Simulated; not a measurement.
# Nd4P4, PBE: a self-consistent calculation at fixed positions

Program: an electronic-structure code (development build), plane waves with its own PAW datasets. The cell is disordered. It was generated, and needn't be a real material.

## Input

Lengths are in Å, energies in eV and positions fractional. Keys for the starting density, mixing and convergence are left out.

```yaml
crystal:
  lattice:
    - [6.577972, 0.448485, 0.048954]
    - [0.082353, 5.035964, 0.221211]
    - [0.245065, -0.14288, 6.068308]
  atoms:
    - { symbol: Nd, position: [0.030722, 0.312664, 0.613228] }
    - { symbol: Nd, position: [0.715305, 0.024209, 0.99297] }
    - { symbol: Nd, position: [0.695098, 0.827775, 0.494382] }
    - { symbol: Nd, position: [0.194734, 0.802478, 0.255243] }
    - { symbol: P, position: [0.993718, 0.371935, 0.111957] }
    - { symbol: P, position: [0.517477, 0.400796, 0.707385] }
    - { symbol: P, position: [0.302446, 0.21697, 0.960687] }
    - { symbol: P, position: [0.298222, 0.855846, 0.702404] }
kpoints:
  mp_grid: { grid: [3, 4, 3], shift: [0.5, 0.5, 0.5] }
magnetization:
  spin_polarized: false
scf:
  occupations: { method: fermi_dirac }
  lower_state_search: "off"
hamiltonian:
  pseudopotentials: { kind: paw }
  xc: pbe
basis:
  ecutwfc: 420
```

## Result

- Free energy: -32344.1554 eV per cell, -4043.0194 eV per atom (its zero depends on the PAW datasets)
- Energy extrapolated to zero smearing: -32343.0965 eV per cell
- Valence electrons: 76
- k-points at the start of the run: 18
- Spin: not polarised

Electrons near each atom are the smooth valence density's integral over a sphere (radii in Å: Nd 1.40, P 1.39). The spheres may overlap, only waves up to 11 Å⁻¹ are summed, and the values aren't ionic charges.

| Atom | Electrons |
|---|---|
| Nd 1 | 11.64 |
| Nd 2 | 11.69 |
| Nd 3 | 11.69 |
| Nd 4 | 11.63 |
| P 5 | 4.61 |
| P 6 | 4.52 |
| P 7 | 4.81 |
| P 8 | 4.52 |

Long-wave Fourier components of the smooth valence density, as the integral over the cell of the density times exp(-iG·r), in electrons:

| h k l | d, Å | Re | Im |
|---|---|---|---|
| 1 0 0 | 6.563 | 6.44 | 2.05 |
| 0 0 1 | 6.068 | -4.37 | 2.18 |
| 0 1 0 | 5.023 | 12.1 | 2.47 |
| 1 0 1 | 4.558 | -8.05 | -3.45 |
| 1 0 -1 | 4.360 | 1.03 | 3.38 |
| 1 1 0 | 4.160 | -6.13 | 0.08 |
| 0 1 1 | 3.902 | 18.5 | -11.4 |
| 0 1 -1 | 3.837 | -6.43 | -3.67 |
| 1 -1 0 | 3.837 | -5.98 | 14.9 |
| 1 1 1 | 3.501 | 9.41 | 4.18 |
| 1 1 -1 | 3.365 | 2.13 | 16.7 |
| 2 0 0 | 3.282 | -10.1 | -13.0 |
| 1 -1 1 | 3.262 | -11.6 | 2.34 |
| 1 -1 -1 | 3.224 | 0.47 | -8.38 |

This state isn't known to be the ground state. Spin polarisation was switched off, and a magnetic state may lie much lower.
